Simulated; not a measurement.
# Li4Cl4, PBE: a self-consistent calculation at fixed positions

Program: an electronic-structure code (development build), plane waves with its own PAW datasets. The cell is strained, with displaced atoms. It was generated, and needn't be a real material.

## Input

Lengths are in Å, energies in eV and positions fractional. Keys for the starting density, mixing and convergence are left out.

```yaml
crystal:
  lattice:
    - [3.622513, 0.026571, -0.026332]
    - [0.045562, 5.956864, 0.02151]
    - [-0.098562, 0.020716, 5.900269]
  atoms:
    - { symbol: Li, position: [0.12436, 0.523246, 0.478662] }
    - { symbol: Li, position: [0.660657, 0.978745, 0.484949] }
    - { symbol: Li, position: [0.222605, 0.490737, 0.932653] }
    - { symbol: Li, position: [0.689479, 0.957528, 0.92646] }
    - { symbol: Cl, position: [0.228054, 0.195593, 0.683829] }
    - { symbol: Cl, position: [0.662439, 0.675977, 0.678562] }
    - { symbol: Cl, position: [0.147362, 0.881471, 0.193597] }
    - { symbol: Cl, position: [0.627414, 0.313833, 0.211039] }
kpoints:
  mp_grid: { grid: [5, 3, 3], shift: [0.0, 0.0, 0.0] }
magnetization:
  spin_polarized: false
scf:
  occupations: { method: fermi_dirac }
  lower_state_search: "off"
hamiltonian:
  pseudopotentials: { kind: paw }
  xc: pbe
basis:
  ecutwfc: 420
```

## Result

- Free energy: -5150.1413 eV per cell, -643.7677 eV per atom (its zero depends on the PAW datasets)
- Energy extrapolated to zero smearing: -5150.1413 eV per cell
- Valence electrons: 40
- k-points at the start of the run: 23
- Spin: not polarised

Electrons near each atom are the smooth valence density's integral over a sphere (radii in Å: Li 1.40, Cl 1.28). The spheres may overlap, only waves up to 11 Å⁻¹ are summed, and the values aren't ionic charges.

| Atom | Electrons |
|---|---|
| Li 1 | 2.93 |
| Li 2 | 3.08 |
| Li 3 | 2.78 |
| Li 4 | 2.93 |
| Cl 5 | 6.31 |
| Cl 6 | 6.35 |
| Cl 7 | 6.28 |
| Cl 8 | 6.26 |

Long-wave Fourier components of the smooth valence density, as its integral over the cell times exp(-iG·r), in electrons:

| h k l | d, Å | Re | Im |
|---|---|---|---|
| 0 1 0 | 5.956 | 1.32 | -0.64 |
| 0 0 1 | 5.899 | -1.88 | 0.84 |
| 0 1 1 | 4.207 | -0.13 | -2.04 |
| 0 1 -1 | 4.176 | 2.09 | 1.68 |
| 1 0 0 | 3.621 | -2.20 | -0.79 |
| 1 0 -1 | 3.120 | -0.16 | 0.47 |
| 1 1 0 | 3.115 | -2.04 | 2.04 |
| 1 -1 0 | 3.074 | 2.84 | -0.99 |
| 1 0 1 | 3.054 | 0.40 | -1.78 |
| 0 2 0 | 2.978 | -0.15 | 2.18 |
| 0 0 2 | 2.950 | -4.37 | -5.60 |
| 1 1 -1 | 2.774 | 1.26 | 12.1 |
| 1 -1 -1 | 2.753 | 5.42 | -8.24 |
| 1 1 1 | 2.736 | 7.64 | -8.14 |

This state isn't known to be the ground state.
